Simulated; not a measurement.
# K2Se4Eu2, PBE: a self-consistent calculation at fixed positions

Program: an electronic-structure code (development build), plane waves with its own PAW datasets. The cell is a known structure type with other elements put in, then strained and with its atoms displaced. It was generated, and needn't be a real material.

## Input

Lengths are in Å, energies in eV and positions fractional. Keys for the starting density, mixing and convergence are left out.

```yaml
crystal:
  lattice:
    - [3.701291, 0.021358, 0.026708]
    - [-1.832148, 3.206366, -0.030047]
    - [0.130776, -0.094382, 17.836356]
  atoms:
    - { symbol: K, position: [0.018646, 0.03186, 0.009165] }
    - { symbol: K, position: [0.040324, 0.043063, 0.492903] }
    - { symbol: Se, position: [0.366881, 0.58608, 0.161066] }
    - { symbol: Se, position: [0.618748, 0.254944, 0.651059] }
    - { symbol: Se, position: [0.304751, 0.659326, 0.355361] }
    - { symbol: Se, position: [0.674686, 0.284672, 0.845229] }
    - { symbol: Eu, position: [0.043335, 0.996123, 0.255874] }
    - { symbol: Eu, position: [0.036882, 0.998653, 0.738907] }
kpoints:
  mp_grid: { grid: [6, 6, 1], shift: [0.5, 0.0, 0.5] }
magnetization:
  spin_polarized: false
scf:
  occupations: { method: fermi_dirac }
  lower_state_search: "off"
hamiltonian:
  pseudopotentials: { kind: paw }
  xc: pbe
basis:
  ecutwfc: 420
```

## Result

- Free energy: -42480.9662 eV per cell, -5310.1208 eV per atom (its zero depends on the PAW datasets)
- Energy extrapolated to zero smearing: -42480.2037 eV per cell
- Valence electrons: 116
- k-points at the start of the run: 18
- Spin: not polarised

Electrons near each atom are the smooth valence density's integral over a sphere (radii in Å: K 1.40, Se 1.40, Eu 1.40). The spheres may overlap, only waves up to 11 Å⁻¹ are summed, and the values aren't ionic charges.

| Atom | Electrons |
|---|---|
| K 1 | 7.84 |
| K 2 | 7.86 |
| Se 3 | 15.23 |
| Se 4 | 15.31 |
| Se 5 | 15.20 |
| Se 6 | 15.06 |
| Eu 7 | 15.01 |
| Eu 8 | 15.04 |

Long-wave Fourier components of the smooth valence density, as its integral over the cell times exp(-iG·r), in electrons:

| h k l | d, Å | Re | Im |
|---|---|---|---|
| 0 0 1 | 17.834 | -3.42 | -0.88 |
| 0 0 2 | 8.917 | -35.9 | -0.35 |
| 0 0 3 | 5.945 | 3.02 | -1.99 |
| 0 0 4 | 4.459 | -3.23 | 4.57 |
| 0 0 5 | 3.567 | 1.65 | -4.10 |
| 1 0 0 | 3.224 | 5.23 | -8.49 |
| 0 1 0 | 3.217 | 12.1 | -9.28 |
| 1 -1 0 | 3.192 | 9.29 | -0.49 |
| 1 0 1 | 3.177 | -31.4 | 2.24 |
| 0 1 -1 | 3.171 | -34.5 | -12.3 |
| 1 0 -1 | 3.169 | 30.0 | 6.36 |
| 0 1 1 | 3.160 | 27.3 | 8.20 |
| 1 -1 1 | 3.152 | 32.6 | -8.10 |
| 1 -1 -1 | 3.132 | -25.0 | 11.9 |

This state isn't known to be the ground state.
